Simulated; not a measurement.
# Mo12Rh4, PBE: a self-consistent calculation at fixed positions

Program: an electronic-structure code (development build), plane waves with its own PAW datasets. The cell is a known structure type with other elements put in, at an estimated volume. It was generated, and needn't be a real material.

## Input

Lengths are in Å, energies in eV and positions fractional. Keys for the starting density, mixing and convergence are left out.

```yaml
crystal:
  lattice:
    - [0.0, 0.0, 4.788408]
    - [4.85952, -4.85952, 2.394204]
    - [4.85952, 4.85952, -2.394204]
  atoms:
    - { symbol: Mo, position: [0.35878, 0.0, 0.18512] }
    - { symbol: Mo, position: [0.64122, 0.18512, 0.0] }
    - { symbol: Mo, position: [0.17366, 0.0, 0.81488] }
    - { symbol: Mo, position: [0.82634, 0.81488, 0.0] }
    - { symbol: Mo, position: [0.56511, 0.0, 0.59748] }
    - { symbol: Mo, position: [0.43489, 0.59748, 0.0] }
    - { symbol: Mo, position: [0.96763, 0.0, 0.40252] }
    - { symbol: Mo, position: [0.03237, 0.40252, 0.0] }
    - { symbol: Mo, position: [0.5, 0.355, 0.355] }
    - { symbol: Mo, position: [0.145, 0.355, 0.645] }
    - { symbol: Mo, position: [0.5, 0.645, 0.645] }
    - { symbol: Mo, position: [0.855, 0.645, 0.355] }
    - { symbol: Rh, position: [0.0, 0.29134, 0.29134] }
    - { symbol: Rh, position: [0.70866, 0.29134, 0.70866] }
    - { symbol: Rh, position: [0.0, 0.70866, 0.70866] }
    - { symbol: Rh, position: [0.29134, 0.70866, 0.29134] }
kpoints:
  mp_grid: { grid: [4, 3, 3], shift: [0.0, 0.5, 0.5] }
magnetization:
  spin_polarized: false
scf:
  occupations: { method: fermi_dirac }
  lower_state_search: "off"
hamiltonian:
  pseudopotentials: { kind: paw }
  xc: pbe
basis:
  ecutwfc: 420
```

## Result

- Free energy: -85075.0531 eV per cell, -5317.1908 eV per atom (its zero depends on the PAW datasets)
- Energy extrapolated to zero smearing: -85074.7665 eV per cell
- Valence electrons: 236
- k-points at the start of the run: 14
- Spin: not polarised

Electrons near each atom are the smooth valence density's integral over a sphere (radii in Å: Mo 1.40, Rh 1.40). The spheres may overlap, only waves up to 11 Å⁻¹ are summed, and the values aren't ionic charges.

| Atom | Electrons |
|---|---|
| Mo 1 | 13.02 |
| Mo 2 | 13.02 |
| Mo 3 | 13.02 |
| Mo 4 | 13.02 |
| Mo 5 | 13.07 |
| Mo 6 | 13.07 |
| Mo 7 | 13.08 |
| Mo 8 | 13.08 |
| Mo 9 | 13.13 |
| Mo 10 | 13.13 |
| Mo 11 | 13.13 |
| Mo 12 | 13.13 |
| Rh 13 | 17.31 |
| Rh 14 | 17.31 |
| Rh 15 | 17.31 |
| Rh 16 | 17.31 |

Long-wave Fourier components of the smooth valence density, as its integral over the cell times exp(-iG·r), in electrons:

| h k l | d, Å | Re | Im |
|---|---|---|---|
| 0 1 0 | 6.872 | -7.10 | 0.00 |
| 0 0 1 | 6.872 | -7.10 | 0.00 |
| 0 1 1 | 4.859 | 1.70 | 0.00 |
| 0 1 -1 | 4.859 | 1.70 | 0.00 |
| 1 0 0 | 4.295 | 9.66 | 0.00 |
| 1 0 -1 | 4.295 | 9.66 | 0.00 |
| 1 1 0 | 4.295 | 9.66 | 0.00 |
| 1 1 -1 | 4.295 | 9.66 | 0.00 |
| 0 2 0 | 3.436 | -20.8 | 0.00 |
| 0 0 2 | 3.436 | -20.8 | 0.00 |
| 1 2 0 | 3.218 | -13.1 | 1.48 |
| 1 0 1 | 3.218 | -13.1 | -1.48 |
| 1 0 -2 | 3.218 | -13.1 | -1.48 |
| 1 1 1 | 3.218 | -13.1 | -1.49 |

This state isn't known to be the ground state.
